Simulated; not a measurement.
# CrOCl4, r2SCAN +U: a self-consistent calculation at fixed positions

Program: an electronic-structure code (development build), plane waves with its own PAW datasets. The cell is a known structure type with other elements put in, then strained and with its atoms displaced. It was generated, and needn't be a real material.

## Input

Lengths are in Å, energies in eV and positions fractional. Keys for the starting density, mixing and convergence are left out.

```yaml
crystal:
  lattice:
    - [-0.041423, -0.053947, 3.929464]
    - [4.180446, -4.256347, 1.978024]
    - [4.195697, 4.230176, -2.06595]
  atoms:
    - { symbol: Cr, position: [0.996946, 0.997704, 0.994202] }
    - { symbol: O, position: [0.546507, 0.994786, 0.008273] }
    - { symbol: Cl, position: [0.338597, 0.8059, 0.323597] }
    - { symbol: Cl, position: [0.14243, 0.672241, 0.8018] }
    - { symbol: Cl, position: [0.826509, 0.194248, 0.678769] }
    - { symbol: Cl, position: [0.015677, 0.330177, 0.184164] }
kpoints:
  mp_grid: { grid: [5, 3, 3], shift: [0.5, 0.0, 0.5] }
magnetization:
  spin_polarized: true
scf:
  occupations: { method: fermi_dirac }
hamiltonian:
  pseudopotentials: { kind: paw }
  xc: r2scan
  hubbard:
    projectors: all-electron-ortho-atomic
    sites: [{ species: Cr, l: d, u_eff: 3.93 }]
basis:
  ecutwfc: 500
```

## Result

- Free energy: -8284.1235 eV per cell, -1380.6873 eV per atom (its zero depends on the PAW datasets)
- Energy extrapolated to zero smearing: -8284.0533 eV per cell
- Valence electrons: 48
- k-points at the start of the run: 23
- Spin: collinear
- Total spin moment of the cell: about 0.0 μB

Electrons near each atom are the smooth valence density's integral over a sphere (radii in Å: Cr 1.40, O 0.95, Cl 1.28). The spheres may overlap, only waves up to 11 Å⁻¹ are summed, and the values aren't ionic charges. The spin moments are the program's own, from other spheres that don't overlap.

| Atom | Electrons | Spin moment, μB |
|---|---|---|
| Cr 1 | 13.88 | 2.17 |
| O 2 | 5.45 | -0.91 |
| Cl 3 | 6.10 | -0.35 |
| Cl 4 | 6.10 | -0.33 |
| Cl 5 | 6.11 | -0.34 |
| Cl 6 | 6.08 | -0.36 |

Eigenvalues of the Hubbard occupation matrices (spin up; spin down):

- Cr 1 3d: 0.39 0.51 0.84 0.85 0.97; 0.08 0.09 0.10 0.23 0.28

Long-wave Fourier components of the smooth valence density, as its integral over the cell times exp(-iG·r), in electrons:

| h k l | d, Å | Re | Im |
|---|---|---|---|
| 0 1 0 | 5.961 | 16.1 | 0.41 |
| 0 0 1 | 5.922 | 16.7 | 0.37 |
| 0 1 -1 | 4.215 | 12.5 | -0.21 |
| 0 1 1 | 4.187 | 12.9 | 0.04 |
| 1 1 -1 | 3.598 | 11.6 | -2.73 |
| 1 0 -1 | 3.585 | 12.1 | -2.72 |
| 1 1 0 | 3.527 | 11.6 | -1.88 |
| 1 0 0 | 3.523 | 12.1 | -1.96 |
| 0 2 0 | 2.981 | 4.41 | 0.60 |
| 0 0 2 | 2.961 | 4.13 | -0.15 |
| 1 1 -2 | 2.761 | 3.75 | 0.38 |
| 1 0 -2 | 2.752 | -3.98 | 5.61 |
| 1 2 -1 | 2.742 | -4.41 | 6.18 |
| 1 -1 -1 | 2.725 | 3.87 | 1.47 |

This state isn't known to be the ground state.
